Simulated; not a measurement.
# Ta2K4S8H2, PBE: a self-consistent calculation at fixed positions

Program: an electronic-structure code (development build), plane waves with its own PAW datasets. The cell is disordered. It was generated, and needn't be a real material.

## Input

Lengths are in Å, energies in eV and positions fractional. Keys for the starting density, mixing and convergence are left out.

```yaml
crystal:
  lattice:
    - [6.518567, 0.519429, 0.339806]
    - [1.233562, 8.269736, 0.970426]
    - [0.410552, -1.376587, 7.694869]
  atoms:
    - { symbol: Ta, position: [0.171917, 0.144338, 0.412146] }
    - { symbol: Ta, position: [0.501973, 0.673968, 0.630742] }
    - { symbol: K, position: [0.239774, 0.36298, 0.81436] }
    - { symbol: K, position: [0.71157, 0.387976, 0.980749] }
    - { symbol: K, position: [0.175861, 0.84595, 0.989948] }
    - { symbol: K, position: [0.713202, 0.042381, 0.276587] }
    - { symbol: S, position: [0.593382, 0.335668, 0.52465] }
    - { symbol: S, position: [0.663974, 0.769581, 0.013236] }
    - { symbol: S, position: [0.898616, 0.442286, 0.580539] }
    - { symbol: S, position: [0.281053, 0.523332, 0.18998] }
    - { symbol: S, position: [0.487407, 0.020561, 0.650382] }
    - { symbol: S, position: [0.910961, 0.697624, 0.743488] }
    - { symbol: S, position: [0.414598, 0.805045, 0.310856] }
    - { symbol: S, position: [0.950758, 0.451445, 0.275789] }
    - { symbol: H, position: [0.798764, 0.111422, 0.777312] }
    - { symbol: H, position: [0.726872, 0.682404, 0.274183] }
kpoints:
  mp_grid: { grid: [3, 3, 3], shift: [0.5, 0.0, 0.0] }
magnetization:
  spin_polarized: false
scf:
  occupations: { method: fermi_dirac }
  lower_state_search: "off"
hamiltonian:
  pseudopotentials: { kind: paw }
  xc: pbe
basis:
  ecutwfc: 420
```

## Result

- Free energy: -33256.1362 eV per cell, -2078.5085 eV per atom (its zero depends on the PAW datasets)
- Energy extrapolated to zero smearing: -33255.8837 eV per cell
- Valence electrons: 112
- k-points at the start of the run: 14
- Spin: not polarised

Electrons near each atom are the smooth valence density's integral over a sphere (radii in Å: Ta 1.40, K 1.40, S 1.32, H 0.66). The spheres may overlap, only waves up to 11 Å⁻¹ are summed, and the values aren't ionic charges.

| Atom | Electrons |
|---|---|
| Ta 1 | 10.63 |
| Ta 2 | 10.61 |
| K 3 | 7.88 |
| K 4 | 7.87 |
| K 5 | 7.87 |
| K 6 | 7.88 |
| S 7 | 5.13 |
| S 8 | 5.08 |
| S 9 | 5.23 |
| S 10 | 5.07 |
| S 11 | 5.06 |
| S 12 | 5.10 |
| S 13 | 5.10 |
| S 14 | 5.12 |
| H 15 | 0.51 |
| H 16 | 0.46 |

Long-wave Fourier components of the smooth valence density, as its integral over the cell times exp(-iG·r), in electrons:

| h k l | d, Å | Re | Im |
|---|---|---|---|
| 0 1 0 | 8.169 | -8.92 | 2.07 |
| 0 0 1 | 7.775 | -8.65 | 0.92 |
| 1 0 0 | 6.338 | -9.38 | -0.92 |
| 0 1 -1 | 5.854 | 0.90 | 19.7 |
| 1 1 0 | 5.700 | -4.41 | -15.5 |
| 0 1 1 | 5.433 | -8.74 | -0.90 |
| 1 0 1 | 5.184 | 5.53 | -3.36 |
| 1 1 1 | 4.691 | 8.28 | 8.19 |
| 1 0 -1 | 4.680 | 6.03 | 7.09 |
| 1 -1 0 | 4.518 | -2.05 | 4.98 |
| 1 1 -1 | 4.509 | 8.06 | 14.4 |
| 1 -1 1 | 4.119 | 3.27 | 0.40 |
| 0 2 0 | 4.085 | -2.11 | 5.47 |
| 0 0 2 | 3.887 | -0.96 | 0.88 |

This state isn't known to be the ground state.
